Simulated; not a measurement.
# S2F2Bi2Be, LDA: a self-consistent calculation at fixed positions

Program: an electronic-structure code (development build), plane waves with its own PAW datasets. The cell is a crystal's, with a point defect. It was generated, and needn't be a real material.

## Input

Lengths are in Å, energies in eV and positions fractional. Keys for the starting density, mixing and convergence are left out.

```yaml
crystal:
  lattice:
    - [3.894655, 0.041929, 0.013422]
    - [0.041929, 3.966913, -0.000669]
    - [0.024018, -0.001197, 7.049191]
  atoms:
    - { symbol: S, position: [0.24073, 0.24738, 0.623007] }
    - { symbol: S, position: [0.7818, 0.757393, 0.353455] }
    - { symbol: F, position: [0.706479, 0.246178, 0.971643] }
    - { symbol: F, position: [0.196993, 0.693045, 0.005734] }
    - { symbol: Bi, position: [0.237184, 0.229372, 0.232863] }
    - { symbol: Bi, position: [0.699998, 0.739337, 0.774657] }
    - { symbol: Be, position: [0.668935, 0.245458, 0.50017] }
kpoints:
  mp_grid: { grid: [5, 5, 3], shift: [0.5, 0.5, 0.5] }
magnetization:
  spin_polarized: false
scf:
  occupations: { method: gaussian, width: 0.0114 }
  lower_state_search: "off"
hamiltonian:
  pseudopotentials: { kind: paw }
  xc: lda
total_charge: -1
basis:
  ecutwfc: 420
```

## Result

- Free energy: -27574.7123 eV per cell, -3939.2446 eV per atom (its zero depends on the PAW datasets)
- Energy extrapolated to zero smearing: -27574.7122 eV per cell
- Valence electrons: 59
- k-points at the start of the run: 38
- Spin: not polarised

Electrons near each atom are the smooth valence density's integral over a sphere (radii in Å: S 1.32, F 0.96, Bi 1.40, Be 1.31). The spheres may overlap, only waves up to 11 Å⁻¹ are summed, and the values aren't ionic charges.

| Atom | Electrons |
|---|---|
| S 1 | 5.59 |
| S 2 | 5.47 |
| F 3 | 6.69 |
| F 4 | 6.68 |
| Bi 5 | 12.89 |
| Bi 6 | 12.80 |
| Be 7 | 2.70 |

Long-wave Fourier components of the smooth valence density, as its integral over the cell times exp(-iG·r), in electrons:

| h k l | d, Å | Re | Im |
|---|---|---|---|
| 0 0 1 | 7.049 | 8.26 | 0.33 |
| 0 1 0 | 3.966 | -1.08 | -1.38 |
| 1 0 0 | 3.894 | -1.46 | 0.46 |
| 0 0 2 | 3.525 | -6.36 | 2.29 |
| 0 1 -1 | 3.457 | 9.66 | 3.04 |
| 0 1 1 | 3.456 | -13.7 | -0.43 |
| 1 0 1 | 3.418 | -13.7 | -4.09 |
| 1 0 -1 | 3.399 | 13.5 | 4.19 |
| 1 1 0 | 2.809 | -9.02 | 1.39 |
| 1 -1 0 | 2.749 | 7.85 | -0.29 |
| 0 1 -2 | 2.635 | 3.26 | -0.76 |
| 0 1 2 | 2.634 | -7.44 | -0.96 |
| 1 0 2 | 2.622 | -7.72 | -1.10 |
| 1 1 1 | 2.613 | 10.7 | 4.85 |

This state isn't known to be the ground state.
